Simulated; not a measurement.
# Ba2RuO6Mg, PBE: a self-consistent calculation at fixed positions

Program: an electronic-structure code (development build), plane waves with its own PAW datasets. The cell is a known structure type with other elements put in, then strained and with its atoms displaced. It was generated, and needn't be a real material.

## Input

Lengths are in Å, energies in eV and positions fractional. Keys for the starting density, mixing and convergence are left out.

```yaml
crystal:
  lattice:
    - [-0.04486, 4.262132, 4.145027]
    - [4.193971, -0.025728, 4.125896]
    - [4.106303, 4.155332, 0.06194]
  atoms:
    - { symbol: Ba, position: [0.2404, 0.288541, 0.221559] }
    - { symbol: Ba, position: [0.735509, 0.771134, 0.706659] }
    - { symbol: Ru, position: [0.972942, 0.005657, 0.016315] }
    - { symbol: O, position: [0.77324, 0.227014, 0.218872] }
    - { symbol: O, position: [0.287942, 0.702237, 0.224453] }
    - { symbol: O, position: [0.225216, 0.757494, 0.787805] }
    - { symbol: O, position: [0.749479, 0.308189, 0.695035] }
    - { symbol: O, position: [0.200945, 0.207316, 0.776187] }
    - { symbol: O, position: [0.766757, 0.72608, 0.231054] }
    - { symbol: Mg, position: [0.594616, 0.430411, 0.433995] }
kpoints:
  mp_grid: { grid: [4, 4, 4], shift: [0.0, 0.0, 0.5] }
magnetization:
  spin_polarized: false
scf:
  occupations: { method: gaussian, width: 0.0187 }
  lower_state_search: "off"
hamiltonian:
  pseudopotentials: { kind: paw }
  xc: pbe
basis:
  ecutwfc: 420
```

## Result

- Free energy: -23108.8022 eV per cell, -2310.8802 eV per atom (its zero depends on the PAW datasets)
- Energy extrapolated to zero smearing: -23108.8014 eV per cell
- Valence electrons: 82
- k-points at the start of the run: 32
- Spin: not polarised

Electrons near each atom are the smooth valence density's integral over a sphere (radii in Å: Ba 1.40, Ru 1.40, O 0.95, Mg 1.40). The spheres may overlap, only waves up to 11 Å⁻¹ are summed, and the values aren't ionic charges.

| Atom | Electrons |
|---|---|
| Ba 1 | 7.40 |
| Ba 2 | 7.38 |
| Ru 3 | 16.03 |
| O 4 | 5.86 |
| O 5 | 5.54 |
| O 6 | 5.57 |
| O 7 | 5.62 |
| O 8 | 5.69 |
| O 9 | 5.63 |
| Mg 10 | 10.33 |

Long-wave Fourier components of the smooth valence density, as its integral over the cell times exp(-iG·r), in electrons:

| h k l | d, Å | Re | Im |
|---|---|---|---|
| 1 0 0 | 4.873 | 7.90 | 7.20 |
| 0 1 0 | 4.844 | 2.40 | -3.43 |
| 1 1 1 | 4.807 | 10.3 | -0.81 |
| 0 0 1 | 4.712 | 7.11 | -5.10 |
| 1 0 1 | 4.219 | 19.7 | -4.71 |
| 0 1 1 | 4.171 | 16.4 | 7.92 |
| 1 1 0 | 4.104 | 19.8 | -2.56 |
| 1 -1 0 | 3.014 | 11.5 | -2.26 |
| 2 1 1 | 2.971 | 14.5 | -1.99 |
| 1 2 1 | 2.941 | 12.9 | -0.33 |
| 1 1 2 | 2.920 | 12.6 | 4.99 |
| 0 1 -1 | 2.913 | 14.7 | -0.94 |
| 1 0 -1 | 2.909 | 10.7 | -8.92 |
| 2 0 1 | 2.569 | 8.97 | 7.18 |

This state isn't known to be the ground state.
